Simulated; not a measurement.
# Ge4Ce4Ir4, r2SCAN: a self-consistent calculation at fixed positions

Program: an electronic-structure code (development build), plane waves with its own PAW datasets. The cell is a known structure type with other elements put in, at an estimated volume. It was generated, and needn't be a real material.

## Input

Lengths are in Å, energies in eV and positions fractional. Keys for the starting density, mixing and convergence are left out.

```yaml
crystal:
  lattice:
    - [6.460553, 0.0, 0.0]
    - [0.0, 6.460553, 0.0]
    - [0.0, 0.0, 6.460553]
  atoms:
    - { symbol: Ge, position: [0.9089, 0.9089, 0.9089] }
    - { symbol: Ge, position: [0.5911, 0.0911, 0.4089] }
    - { symbol: Ge, position: [0.4089, 0.5911, 0.0911] }
    - { symbol: Ge, position: [0.0911, 0.4089, 0.5911] }
    - { symbol: Ce, position: [0.6183, 0.6183, 0.6183] }
    - { symbol: Ce, position: [0.8817, 0.3817, 0.1183] }
    - { symbol: Ce, position: [0.1183, 0.8817, 0.3817] }
    - { symbol: Ce, position: [0.3817, 0.1183, 0.8817] }
    - { symbol: Ir, position: [0.32816, 0.32816, 0.32816] }
    - { symbol: Ir, position: [0.17184, 0.67184, 0.82816] }
    - { symbol: Ir, position: [0.82816, 0.17184, 0.67184] }
    - { symbol: Ir, position: [0.67184, 0.82816, 0.17184] }
kpoints:
  mp_grid: { grid: [3, 3, 3], shift: [0.5, 0.5, 0.5] }
magnetization:
  spin_polarized: false
scf:
  occupations: { method: fermi_dirac }
  lower_state_search: standard
hamiltonian:
  pseudopotentials: { kind: paw }
  xc: r2scan
basis:
  ecutwfc: 500
```

## Result

- Free energy: -91374.4756 eV per cell, -7614.5396 eV per atom (its zero depends on the PAW datasets)
- Energy extrapolated to zero smearing: -91374.0260 eV per cell
- Valence electrons: 172
- k-points at the start of the run: 4
- Spin: not polarised

Electrons near each atom are the smooth valence density's integral over a sphere (radii in Å: Ge 1.40, Ce 1.40, Ir 1.40). The spheres may overlap, only waves up to 11 Å⁻¹ are summed, and the values aren't ionic charges.

| Atom | Electrons |
|---|---|
| Ge 1 | 13.53 |
| Ge 2 | 13.53 |
| Ge 3 | 13.53 |
| Ge 4 | 13.53 |
| Ce 5 | 9.22 |
| Ce 6 | 9.22 |
| Ce 7 | 9.22 |
| Ce 8 | 9.22 |
| Ir 9 | 16.23 |
| Ir 10 | 16.23 |
| Ir 11 | 16.23 |
| Ir 12 | 16.23 |

Long-wave Fourier components of the smooth valence density, as its integral over the cell times exp(-iG·r), in electrons:

| h k l | d, Å | Re | Im |
|---|---|---|---|
| 0 1 1 | 4.568 | 0.00 | 28.6 |
| 0 1 -1 | 4.568 | 0.00 | 28.6 |
| 1 0 1 | 4.568 | 0.00 | 28.6 |
| 1 0 -1 | 4.568 | 0.00 | -28.6 |
| 1 1 0 | 4.568 | 0.00 | 28.6 |
| 1 -1 0 | 4.568 | 0.00 | 28.6 |
| 1 1 1 | 3.730 | 10.9 | 18.5 |
| 1 1 -1 | 3.730 | 10.9 | -18.5 |
| 1 -1 1 | 3.730 | 10.9 | -18.5 |
| 1 -1 -1 | 3.730 | 10.9 | 18.5 |
| 0 0 2 | 3.230 | -5.55 | 0.00 |
| 0 2 0 | 3.230 | -5.55 | 0.00 |
| 2 0 0 | 3.230 | -5.55 | 0.00 |
| 0 1 2 | 2.889 | 0.00 | 26.4 |

This state isn't known to be the ground state.
